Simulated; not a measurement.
# N2C8Br4Ti2, LDA: a self-consistent calculation at fixed positions

Program: an electronic-structure code (development build), plane waves with its own PAW datasets. The cell is a known structure type with other elements put in, at an estimated volume. It was generated, and needn't be a real material.

## Input

Lengths are in Å, energies in eV and positions fractional. Keys for the starting density, mixing and convergence are left out.

```yaml
crystal:
  lattice:
    - [0.0, 6.845715, 0.0]
    - [7.030411, -3.422858, 0.0]
    - [-2.081241, 3.422858, -8.147966]
  atoms:
    - { symbol: "N", position: [0.8752, 0.8673, 0.1169] }
    - { symbol: "N", position: [0.1248, 0.1327, 0.8831] }
    - { symbol: C, position: [0.8544, 0.0025, 0.2937] }
    - { symbol: C, position: [0.1456, 0.9975, 0.7063] }
    - { symbol: C, position: [0.7609, 0.6536, 0.1318] }
    - { symbol: C, position: [0.2391, 0.3464, 0.8682] }
    - { symbol: C, position: [0.757, 0.8991, 0.0207] }
    - { symbol: C, position: [0.8786, 0.1009, 0.9793] }
    - { symbol: C, position: [0.243, 0.1009, 0.9793] }
    - { symbol: C, position: [0.1214, 0.8991, 0.0207] }
    - { symbol: Br, position: [0.14941, 0.62488, 0.32606] }
    - { symbol: Br, position: [0.85059, 0.37512, 0.67394] }
    - { symbol: Ti, position: [0.25464, 0.5, 0.5] }
    - { symbol: Ti, position: [0.74536, 0.5, 0.5] }
    - { symbol: Br, position: [0.4556, 0.25361, 0.34241] }
    - { symbol: Br, position: [0.5444, 0.74639, 0.65759] }
kpoints:
  mp_grid: { grid: [3, 3, 3], shift: [0.0, 0.0, 0.0] }
magnetization:
  spin_polarized: false
scf:
  occupations: { method: fermi_dirac, width: 0.1293 }
  lower_state_search: "off"
hamiltonian:
  pseudopotentials: { kind: paw }
  xc: lda
basis:
  ecutwfc: 420
```

## Result

- Free energy: -18334.6329 eV per cell, -1145.9146 eV per atom (its zero depends on the PAW datasets)
- Energy extrapolated to zero smearing: -18334.1706 eV per cell
- Valence electrons: 94
- k-points at the start of the run: 10
- Spin: not polarised

Electrons near each atom are the smooth valence density's integral over a sphere (radii in Å: N 1.02, C 1.06, Br 1.40, Ti 1.40). The spheres may overlap, only waves up to 11 Å⁻¹ are summed, and the values aren't ionic charges.

| Atom | Electrons |
|---|---|
| N 1 | 5.36 |
| N 2 | 5.36 |
| C 3 | 3.30 |
| C 4 | 3.30 |
| C 5 | 3.31 |
| C 6 | 3.31 |
| C 7 | 3.78 |
| C 8 | 3.78 |
| C 9 | 3.78 |
| C 10 | 3.78 |
| Br 11 | 6.03 |
| Br 12 | 6.03 |
| Ti 13 | 10.69 |
| Ti 14 | 10.69 |
| Br 15 | 6.04 |
| Br 16 | 6.04 |

Long-wave Fourier components of the smooth valence density, as the integral over the cell of the density times exp(-iG·r), in electrons:

| h k l | d, Å | Re | Im |
|---|---|---|---|
| 0 0 1 | 8.148 | -9.64 | 0.00 |
| 0 1 0 | 6.812 | -8.99 | 0.00 |
| 0 1 -1 | 6.009 | 27.7 | 0.00 |
| 1 0 0 | 5.948 | 11.2 | 0.00 |
| 1 -1 1 | 5.948 | 11.2 | 0.00 |
| 1 -1 0 | 5.528 | 16.2 | 0.00 |
| 1 0 1 | 5.528 | 16.2 | 0.00 |
| 0 1 1 | 4.686 | 38.2 | 0.00 |
| 1 0 -1 | 4.306 | 6.19 | 0.00 |
| 1 -1 2 | 4.306 | 6.19 | 0.00 |
| 0 0 2 | 4.074 | 16.2 | 0.00 |
| 0 1 -2 | 3.954 | -23.3 | 0.00 |
| 1 1 0 | 3.866 | 0.65 | 0.00 |
| 1 -2 1 | 3.866 | 0.65 | 0.00 |

This state isn't known to be the ground state.
